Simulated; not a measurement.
# Si2Al, PBE: a self-consistent calculation at fixed positions

Program: an electronic-structure code (development build), plane waves with its own PAW datasets. The cell is a known structure type with other elements put in, at an estimated volume. It was generated, and needn't be a real material.

## Input

Lengths are in Å, energies in eV and positions fractional. Keys for the starting density, mixing and convergence are left out.

```yaml
crystal:
  lattice:
    - [3.811414, 0.0, 0.0]
    - [-1.905707, 3.300783, 0.0]
    - [0.0, 0.0, 3.604174]
  atoms:
    - { symbol: Si, position: [0.3333, 0.6667, 0.5] }
    - { symbol: Si, position: [0.6666, 0.3333, 0.5] }
    - { symbol: Al, position: [0.0, 0.0, 0.0] }
kpoints:
  mp_grid: { grid: [5, 5, 5], shift: [0.0, 0.0, 0.5] }
magnetization:
  spin_polarized: false
scf:
  occupations: { method: fermi_dirac, width: 0.0111 }
  lower_state_search: "off"
hamiltonian:
  pseudopotentials: { kind: paw }
  xc: pbe
basis:
  ecutwfc: 420
```

## Result

- Free energy: -1807.5662 eV per cell, -602.5221 eV per atom (its zero depends on the PAW datasets)
- Energy extrapolated to zero smearing: -1807.5654 eV per cell
- Valence electrons: 11
- k-points at the start of the run: 27
- Spin: not polarised

Electrons near each atom are the smooth valence density's integral over a sphere (radii in Å: Si 1.40, Al 1.40). The spheres may overlap, only waves up to 11 Å⁻¹ are summed, and the values aren't ionic charges.

| Atom | Electrons |
|---|---|
| Si 1 | 3.93 |
| Si 2 | 3.93 |
| Al 3 | 2.07 |

Long-wave Fourier components of the smooth valence density, as its integral over the cell times exp(-iG·r), in electrons:

| h k l | d, Å | Re | Im |
|---|---|---|---|
| 0 0 1 | 3.604 | -2.44 | 0.00 |
| 0 1 0 | 3.301 | -0.68 | 0.00 |
| 1 0 0 | 3.301 | -0.68 | 0.00 |
| 1 -1 0 | 3.301 | -0.68 | 0.00 |
| 0 1 1 | 2.434 | 0.56 | 0.00 |
| 0 1 -1 | 2.434 | 0.56 | 0.00 |
| 1 0 1 | 2.434 | 0.56 | 0.00 |
| 1 0 -1 | 2.434 | 0.56 | 0.00 |
| 1 -1 1 | 2.434 | 0.56 | 0.00 |
| 1 -1 -1 | 2.434 | 0.56 | 0.00 |
| 1 1 0 | 1.906 | -0.35 | 0.00 |
| 1 -2 0 | 1.906 | -0.35 | 0.00 |
| 2 -1 0 | 1.906 | -0.35 | 0.00 |
| 0 0 2 | 1.802 | -0.26 | 0.00 |

This state isn't known to be the ground state.
